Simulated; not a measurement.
# Nb6Al2, HSE06: a self-consistent calculation at fixed positions

Program: an electronic-structure code (development build), plane waves with its own PAW datasets. The cell is a known structure type with other elements put in, at an estimated volume. It was generated, and needn't be a real material.

## Input

Lengths are in Å, energies in eV and positions fractional. Keys for the starting density, mixing and convergence are left out.

```yaml
crystal:
  lattice:
    - [4.987365, 0.0, 0.0]
    - [0.0, 4.987365, 0.0]
    - [0.0, 0.0, 4.987365]
  atoms:
    - { symbol: Nb, position: [0.25, 0.0, 0.5] }
    - { symbol: Nb, position: [0.5, 0.75, 0.0] }
    - { symbol: Nb, position: [0.75, 0.0, 0.5] }
    - { symbol: Nb, position: [0.5, 0.25, 0.0] }
    - { symbol: Nb, position: [0.0, 0.5, 0.75] }
    - { symbol: Nb, position: [0.0, 0.5, 0.25] }
    - { symbol: Al, position: [0.0, 0.0, 0.0] }
    - { symbol: Al, position: [0.5, 0.5, 0.5] }
kpoints:
  mp_grid: { grid: [2, 2, 2], shift: [0, 0, 0] }
magnetization:
  spin_polarized: false
scf:
  occupations: { method: gaussian, width: 0.0355 }
hamiltonian:
  pseudopotentials: { kind: paw }
  xc: hse06
basis:
  ecutwfc: 420
```

## Result

The hybrid ran on the mesh above. Its free energy and density were then corrected to a 4×4×4 mesh, by adding the change that a PBE run showed between the two meshes.

- Free energy: -28402.2826 eV per cell, -3550.2853 eV per atom (its zero depends on the PAW datasets)
- Valence electrons: 84
- k-points at the start of the run: 4
- Spin: not polarised

Electrons near each atom are the smooth valence density's integral over a sphere (radii in Å: Nb 1.40, Al 1.40). The spheres may overlap, only waves up to 11 Å⁻¹ are summed, and the values aren't ionic charges.

| Atom | Electrons |
|---|---|
| Nb 1 | 11.77 |
| Nb 2 | 11.77 |
| Nb 3 | 11.77 |
| Nb 4 | 11.77 |
| Nb 5 | 11.77 |
| Nb 6 | 11.77 |
| Al 7 | 2.70 |
| Al 8 | 2.70 |

Long-wave Fourier components of the smooth valence density, as its integral over the cell times exp(-iG·r), in electrons:

| h k l | d, Å | Re | Im |
|---|---|---|---|
| 0 1 1 | 3.527 | -14.1 | 0.00 |
| 0 1 -1 | 3.527 | -14.1 | 0.00 |
| 1 0 1 | 3.527 | -14.1 | 0.00 |
| 1 0 -1 | 3.527 | -14.1 | 0.00 |
| 1 1 0 | 3.527 | -14.1 | 0.00 |
| 1 -1 0 | 3.527 | -14.1 | 0.00 |
| 0 0 2 | 2.494 | 11.1 | 0.00 |
| 0 2 0 | 2.494 | 11.1 | 0.00 |
| 2 0 0 | 2.494 | 11.1 | 0.00 |
| 0 1 2 | 2.230 | 17.9 | 0.00 |
| 0 1 -2 | 2.230 | 17.9 | 0.00 |
| 0 2 1 | 2.230 | -17.9 | 0.00 |
| 0 2 -1 | 2.230 | -17.9 | 0.00 |
| 1 0 2 | 2.230 | -17.9 | 0.00 |

This state isn't known to be the ground state.
